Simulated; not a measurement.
# GeSe4Cu2Fe, PBEsol with spin-orbit coupling: a self-consistent calculation at fixed positions

Program: an electronic-structure code (development build), plane waves with its own PAW datasets. The cell is a known structure type with other elements put in, at an estimated volume. It was generated, and needn't be a real material.

## Input

Lengths are in Å, energies in eV and positions fractional. Keys for the starting density, mixing and convergence are left out.

```yaml
crystal:
  lattice:
    - [0.0, 5.637849, 0.0]
    - [5.637849, 0.0, 0.0]
    - [2.818924, 2.818924, -5.618719]
  atoms:
    - { symbol: Ge, position: [0.5, 0.5, 0.0] }
    - { symbol: Se, position: [0.6301, 0.6301, 0.2572] }
    - { symbol: Se, position: [0.3699, 0.8873, 0.7428] }
    - { symbol: Se, position: [0.1127, 0.1127, 0.2572] }
    - { symbol: Se, position: [0.8873, 0.3699, 0.7428] }
    - { symbol: Cu, position: [0.75, 0.25, 0.5] }
    - { symbol: Cu, position: [0.25, 0.75, 0.5] }
    - { symbol: Fe, position: [0.0, 0.0, 0.0] }
kpoints:
  mp_grid: { grid: [4, 4, 3], shift: [0.0, 0.0, 0.5] }
magnetization:
  noncollinear: true
  spin_orbit: true
scf:
  occupations: { method: fermi_dirac, width: 0.0128 }
hamiltonian:
  pseudopotentials: { kind: paw_fr }
  xc: pbesol
basis:
  ecutwfc: 420
```

## Result

- Free energy: -43578.7238 eV per cell, -5447.3405 eV per atom (its zero depends on the PAW datasets)
- Energy extrapolated to zero smearing: -43578.7219 eV per cell
- Valence electrons: 132
- k-points at the start of the run: 17
- Spin: spinor wavefunctions, with every site's spin moment under 0.01 μB

Electrons near each atom are the smooth valence density's integral over a sphere (radii in Å: Ge 1.40, Se 1.40, Cu 1.40, Fe 1.40). The spheres may overlap, only waves up to 11 Å⁻¹ are summed, and the values aren't ionic charges.

| Atom | Electrons |
|---|---|
| Ge 1 | 12.79 |
| Se 2 | 15.07 |
| Se 3 | 15.07 |
| Se 4 | 15.07 |
| Se 5 | 15.07 |
| Cu 6 | 18.55 |
| Cu 7 | 18.55 |
| Fe 8 | 15.54 |

Long-wave Fourier components of the smooth valence density, as its integral over the cell times exp(-iG·r), in electrons:

| h k l | d, Å | Re | Im |
|---|---|---|---|
| 0 0 1 | 5.619 | -10.8 | 0.00 |
| 0 1 0 | 5.039 | 4.20 | 0.00 |
| 0 1 1 | 5.039 | 4.20 | 0.00 |
| 1 0 0 | 5.039 | 4.20 | 0.00 |
| 1 0 1 | 5.039 | 4.20 | 0.00 |
| 1 1 1 | 3.987 | -8.22 | 0.00 |
| 1 -1 0 | 3.987 | -8.22 | 0.00 |
| 1 1 0 | 3.251 | 52.0 | -45.4 |
| 1 -1 1 | 3.251 | 52.0 | -45.4 |
| 1 -1 -1 | 3.251 | 52.0 | 45.4 |
| 1 1 2 | 3.251 | 52.0 | 45.4 |
| 0 1 2 | 3.120 | 0.06 | 0.00 |
| 0 1 -1 | 3.120 | 0.06 | 0.00 |
| 1 0 2 | 3.120 | 0.06 | 0.00 |

A later search on this cell and these settings reached a state 119 meV per atom lower, so the state above isn't the ground state.
